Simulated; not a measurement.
# Cs2U2Ag2S6, PBE: a self-consistent calculation at fixed positions

Program: an electronic-structure code (development build), plane waves with its own PAW datasets. The cell matches entry 4305436 of the Crystallography Open Database, at 1.023 times its volume per atom.

## Input

Lengths are in Å, energies in eV and positions fractional. Keys for the starting density, mixing and convergence are left out.

```yaml
crystal:
  lattice:
    - [4.129271, 0.0, 0.0]
    - [2.064635, -7.641498, 0.0]
    - [0.0, 0.0, -10.584644]
  atoms:
    - { symbol: Cs, position: [0.74083, 0.51834, 0.75] }
    - { symbol: Cs, position: [0.25917, 0.48166, 0.25] }
    - { symbol: U, position: [0.0, 0.0, 0.0] }
    - { symbol: U, position: [0.0, 0.0, 0.5] }
    - { symbol: Ag, position: [0.45546, 0.08908, 0.75] }
    - { symbol: Ag, position: [0.54454, 0.91092, 0.25] }
    - { symbol: S, position: [0.05573, 0.88854, 0.75] }
    - { symbol: S, position: [0.94427, 0.11146, 0.25] }
    - { symbol: S, position: [0.38196, 0.23608, 0.96189] }
    - { symbol: S, position: [0.61804, 0.76392, 0.46189] }
    - { symbol: S, position: [0.61804, 0.76392, 0.03811] }
    - { symbol: S, position: [0.38196, 0.23608, 0.53811] }
kpoints:
  mp_grid: { grid: [5, 3, 2], shift: [0.0, 0.5, 0.0] }
magnetization:
  spin_polarized: false
scf:
  occupations: { method: fermi_dirac }
  lower_state_search: "off"
hamiltonian:
  pseudopotentials: { kind: paw }
  xc: pbe
basis:
  ecutwfc: 420
```

## Result

- Free energy: -60129.2989 eV per cell, -5010.7749 eV per atom (its zero depends on the PAW datasets)
- Energy extrapolated to zero smearing: -60128.8782 eV per cell
- Valence electrons: 120
- k-points at the start of the run: 16
- Spin: not polarised

Electrons near each atom are the smooth valence density's integral over a sphere (radii in Å: Cs 1.40, U 1.40, Ag 1.40, S 1.32). The spheres may overlap, only waves up to 11 Å⁻¹ are summed, and the values aren't ionic charges.

| Atom | Electrons |
|---|---|
| Cs 1 | 6.69 |
| Cs 2 | 6.69 |
| U 3 | 10.85 |
| U 4 | 10.85 |
| Ag 5 | 18.15 |
| Ag 6 | 18.15 |
| S 7 | 5.39 |
| S 8 | 5.39 |
| S 9 | 5.36 |
| S 10 | 5.36 |
| S 11 | 5.36 |
| S 12 | 5.36 |

Long-wave Fourier components of the smooth valence density, as the integral over the cell of the density times exp(-iG·r), in electrons:

| h k l | d, Å | Re | Im |
|---|---|---|---|
| 0 1 0 | 7.641 | 49.0 | 0.00 |
| 0 1 1 | 6.196 | 14.8 | 0.00 |
| 0 1 -1 | 6.196 | -14.8 | 0.00 |
| 0 0 2 | 5.292 | -17.7 | 0.00 |
| 0 1 2 | 4.351 | -3.84 | 0.00 |
| 0 1 -2 | 4.351 | -3.84 | 0.00 |
| 1 0 0 | 3.986 | -17.5 | 0.00 |
| 1 1 0 | 3.986 | -17.5 | 0.00 |
| 0 2 0 | 3.821 | 23.1 | 0.00 |
| 1 0 1 | 3.731 | 4.14 | 0.00 |
| 1 0 -1 | 3.731 | -4.14 | 0.00 |
| 1 1 1 | 3.731 | -4.14 | 0.00 |
| 1 1 -1 | 3.731 | 4.14 | 0.00 |
| 0 2 1 | 3.594 | 21.0 | 0.00 |

This state isn't known to be the ground state.
